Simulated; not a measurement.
# Y4O8Cu4, PBE +U: a self-consistent calculation at fixed positions

Program: an electronic-structure code (development build), plane waves with its own PAW datasets. The cell matches entry 1531596 of the Crystallography Open Database, at 1.003 times its volume per atom.

## Input

Lengths are in Å, energies in eV and positions fractional. Keys for the starting density, mixing and convergence are left out.

```yaml
crystal:
  lattice:
    - [3.54199186, 0.0, 0.0]
    - [-3.54199186, 6.13490167, 0.0]
    - [0.0, 0.0, 11.4136076]
  atoms:
    - { symbol: "Y", position: [0.0, 0.0, 0.0] }
    - { symbol: "Y", position: [0.0, 0.5, 0.0] }
    - { symbol: "Y", position: [0.0, 0.0, 0.5] }
    - { symbol: "Y", position: [0.0, 0.5, 0.5] }
    - { symbol: O, position: [0.3333, 0.33335, 0.0905] }
    - { symbol: O, position: [0.3333, 0.83335, 0.0905] }
    - { symbol: O, position: [0.6666, 0.16665, 0.5905] }
    - { symbol: O, position: [0.6666, 0.66665, 0.5905] }
    - { symbol: O, position: [0.3333, 0.33335, 0.4095] }
    - { symbol: O, position: [0.3333, 0.83335, 0.4095] }
    - { symbol: O, position: [0.6667, 0.1667, 0.9095] }
    - { symbol: O, position: [0.6667, 0.6667, 0.9095] }
    - { symbol: Cu, position: [0.3333, 0.33335, 0.25] }
    - { symbol: Cu, position: [0.3333, 0.83335, 0.25] }
    - { symbol: Cu, position: [0.6666, 0.16665, 0.75] }
    - { symbol: Cu, position: [0.6666, 0.66665, 0.75] }
kpoints:
  mp_grid: { grid: [6, 3, 2], shift: [0.0, 0.5, 0.0] }
magnetization:
  spin_polarized: true
scf:
  occupations: { method: fermi_dirac, width: 0.0108 }
hamiltonian:
  pseudopotentials: { kind: paw }
  xc: pbe
  hubbard:
    projectors: all-electron-ortho-atomic
    sites: [{ species: Cu, l: d, u: 1.91, j: 0.47 }]
basis:
  ecutwfc: 420
```

## Result

- Free energy: -46452.3746 eV per cell, -2903.2734 eV per atom (its zero depends on the PAW datasets)
- Energy extrapolated to zero smearing: -46452.3746 eV per cell
- Valence electrons: 168
- k-points at the start of the run: 20
- Spin: collinear, with every site's spin moment under 0.01 μB

Electrons near each atom are the smooth valence density's integral over a sphere (radii in Å: Y 1.40, O 0.95, Cu 1.40). The spheres may overlap, only waves up to 11 Å⁻¹ are summed, and the values aren't ionic charges.

| Atom | Electrons |
|---|---|
| Y 1 | 9.02 |
| Y 2 | 9.02 |
| Y 3 | 9.02 |
| Y 4 | 9.02 |
| O 5 | 5.74 |
| O 6 | 5.74 |
| O 7 | 5.74 |
| O 8 | 5.74 |
| O 9 | 5.74 |
| O 10 | 5.74 |
| O 11 | 5.74 |
| O 12 | 5.74 |
| Cu 13 | 19.07 |
| Cu 14 | 19.07 |
| Cu 15 | 19.07 |
| Cu 16 | 19.07 |

Long-wave Fourier components of the smooth valence density, as its integral over the cell times exp(-iG·r), in electrons:

| h k l | d, Å | Re | Im |
|---|---|---|---|
| 0 0 2 | 5.707 | -16.8 | 0.00 |
| 1 0 0 | 3.067 | -26.3 | -0.01 |
| 1 -2 0 | 3.067 | -26.3 | -0.01 |
| 0 2 0 | 3.067 | -26.3 | 0.00 |
| 1 0 1 | 2.962 | -66.8 | -0.02 |
| 1 0 -1 | 2.962 | 66.8 | 0.02 |
| 1 -2 1 | 2.962 | 66.8 | 0.02 |
| 1 -2 -1 | 2.962 | -66.8 | -0.02 |
| 0 2 1 | 2.962 | 66.8 | 0.00 |
| 0 2 -1 | 2.962 | -66.8 | 0.01 |
| 0 0 4 | 2.853 | 54.7 | 0.00 |
| 1 0 2 | 2.702 | 39.2 | 0.01 |
| 1 0 -2 | 2.702 | 39.2 | 0.00 |
| 1 -2 2 | 2.702 | 39.2 | 0.01 |

This state isn't known to be the ground state.
